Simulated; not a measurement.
# In2Ge4Pr4, a composed functional +U: a self-consistent calculation at fixed positions

Program: an electronic-structure code (development build), plane waves with its own PAW datasets. The cell is strained, with displaced atoms. It was generated, and needn't be a real material.

## Input

Lengths are in Å, energies in eV and positions fractional. Keys for the starting density, mixing and convergence are left out.

```yaml
crystal:
  lattice:
    - [7.472365, -0.005182, -0.004769]
    - [-0.005182, 7.554887, -0.031726]
    - [-0.002753, -0.01831, 4.29984]
  atoms:
    - { symbol: In, position: [0.996297, 0.004247, 0.005866] }
    - { symbol: In, position: [0.509219, 0.500825, 0.997732] }
    - { symbol: Ge, position: [0.375857, 0.884336, 0.007608] }
    - { symbol: Ge, position: [0.123004, 0.389686, 0.997045] }
    - { symbol: Ge, position: [0.616661, 0.119521, 0.01267] }
    - { symbol: Ge, position: [0.880607, 0.618926, 0.013534] }
    - { symbol: Pr, position: [0.18152, 0.682296, 0.503957] }
    - { symbol: Pr, position: [0.316376, 0.181138, 0.501961] }
    - { symbol: Pr, position: [0.824358, 0.326013, 0.503385] }
    - { symbol: Pr, position: [0.668679, 0.824028, 0.484109] }
kpoints:
  mp_grid: { grid: [3, 3, 4], shift: [0.5, 0.0, 0.5] }
magnetization:
  spin_polarized: false
scf:
  occupations: { method: fermi_dirac, width: 0.0121 }
hamiltonian:
  pseudopotentials: { kind: paw }
  xc: { exchange: { b88: 0.9, pbe: 0.1 }, correlation: lda }
  hubbard:
    projectors: all-electron-ortho-atomic
    sites: [{ species: Pr, l: f, u_eff: 4.24 }]
basis:
  ecutwfc: 420
```

## Result

- Free energy: -56799.3365 eV per cell, -5679.9336 eV per atom (its zero depends on the PAW datasets)
- Energy extrapolated to zero smearing: -56799.3349 eV per cell
- Valence electrons: 134
- k-points at the start of the run: 18
- Spin: not polarised

Electrons near each atom are the smooth valence density's integral over a sphere (radii in Å: In 1.40, Ge 1.40, Pr 1.40). The spheres may overlap, only waves up to 11 Å⁻¹ are summed, and the values aren't ionic charges.

| Atom | Electrons |
|---|---|
| In 1 | 11.52 |
| In 2 | 11.53 |
| Ge 3 | 13.15 |
| Ge 4 | 13.14 |
| Ge 5 | 13.14 |
| Ge 6 | 13.14 |
| Pr 7 | 10.46 |
| Pr 8 | 10.46 |
| Pr 9 | 10.46 |
| Pr 10 | 10.46 |

Eigenvalues of the Hubbard occupation matrices (for one spin):

- Pr 7 4f: 0.01 0.01 0.01 0.01 0.02 0.02 0.99
- Pr 8 4f: 0.01 0.01 0.01 0.01 0.02 0.02 0.99
- Pr 9 4f: 0.01 0.01 0.01 0.01 0.02 0.02 0.99
- Pr 10 4f: 0.01 0.01 0.01 0.01 0.02 0.03 0.99

Long-wave Fourier components of the smooth valence density, as its integral over the cell times exp(-iG·r), in electrons:

| h k l | d, Å | Re | Im |
|---|---|---|---|
| 0 1 0 | 7.555 | -0.38 | 0.14 |
| 1 0 0 | 7.472 | -0.36 | -0.36 |
| 1 -1 0 | 5.316 | -12.9 | -0.33 |
| 1 1 0 | 5.309 | -12.3 | -0.92 |
| 0 0 1 | 4.300 | 32.3 | -2.80 |
| 0 2 0 | 3.777 | 4.71 | -0.01 |
| 0 1 -1 | 3.751 | -1.46 | 1.41 |
| 2 0 0 | 3.736 | 2.47 | -1.08 |
| 1 0 -1 | 3.729 | -1.62 | 0.10 |
| 1 0 1 | 3.725 | 1.87 | 1.08 |
| 0 1 1 | 3.723 | 0.98 | -1.37 |
| 1 -2 0 | 3.373 | -9.62 | 0.98 |
| 1 2 0 | 3.369 | 11.0 | 0.07 |
| 1 1 -1 | 3.353 | -0.96 | -0.41 |

This state isn't known to be the ground state.
